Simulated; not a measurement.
# HgCl2, PBEsol: a self-consistent calculation at fixed positions

Program: an electronic-structure code (development build), plane waves with its own PAW datasets. The cell is a known structure type with other elements put in, at an estimated volume, with no exact symmetry. It was generated, and needn't be a real material.

## Input

Lengths are in Å, energies in eV and positions fractional. Keys for the starting density, mixing and convergence are left out.

```yaml
crystal:
  lattice:
    - [3.88963302, -0.0998304, 0.07128619]
    - [-2.03127171, 3.4867582, -0.08954684]
    - [0.17117321, -2.39035799, 6.43914247]
  atoms:
    - { symbol: Hg, position: [0.931352, 0.962026, 0.009412] }
    - { symbol: Cl, position: [0.199515, 0.435891, 0.690405] }
    - { symbol: Cl, position: [0.660761, 0.473588, 0.274339] }
kpoints:
  mp_grid: { grid: [6, 6, 3], shift: [0.0, 0.0, 0.0] }
magnetization:
  spin_polarized: false
scf:
  occupations: { method: fermi_dirac }
  lower_state_search: "off"
hamiltonian:
  pseudopotentials: { kind: paw }
  xc: pbesol
basis:
  ecutwfc: 420
```

## Result

- Free energy: -15790.5208 eV per cell, -5263.5069 eV per atom (its zero depends on the PAW datasets)
- Energy extrapolated to zero smearing: -15790.5203 eV per cell
- Valence electrons: 34
- k-points at the start of the run: 56
- Spin: not polarised

Electrons near each atom are the smooth valence density's integral over a sphere (radii in Å: Hg 1.40, Cl 1.28). The spheres may overlap, only waves up to 11 Å⁻¹ are summed, and the values aren't ionic charges.

| Atom | Electrons |
|---|---|
| Hg 1 | 18.26 |
| Cl 2 | 6.01 |
| Cl 3 | 6.04 |

Long-wave Fourier components of the smooth valence density, as the integral over the cell of the density times exp(-iG·r), in electrons:

| h k l | d, Å | Re | Im |
|---|---|---|---|
| 0 0 1 | 6.398 | 14.5 | -1.33 |
| 0 1 -1 | 3.396 | 14.2 | 4.20 |
| 1 -1 0 | 3.374 | 15.2 | 2.90 |
| 1 -1 1 | 3.300 | 5.72 | -0.28 |
| 1 0 0 | 3.271 | 11.2 | 5.14 |
| 0 1 0 | 3.202 | 5.55 | 0.99 |
| 0 0 2 | 3.199 | 6.56 | -3.03 |
| 1 0 -1 | 3.115 | 4.94 | 3.88 |
| 0 1 -2 | 2.832 | 16.9 | 4.53 |
| 1 -1 -1 | 2.745 | 16.4 | 3.12 |
| 1 0 1 | 2.745 | 15.8 | 7.31 |
| 1 -1 2 | 2.629 | 12.4 | 1.36 |
| 0 1 1 | 2.522 | 12.1 | 2.59 |
| 1 0 -2 | 2.488 | 11.8 | 6.08 |

This state isn't known to be the ground state.
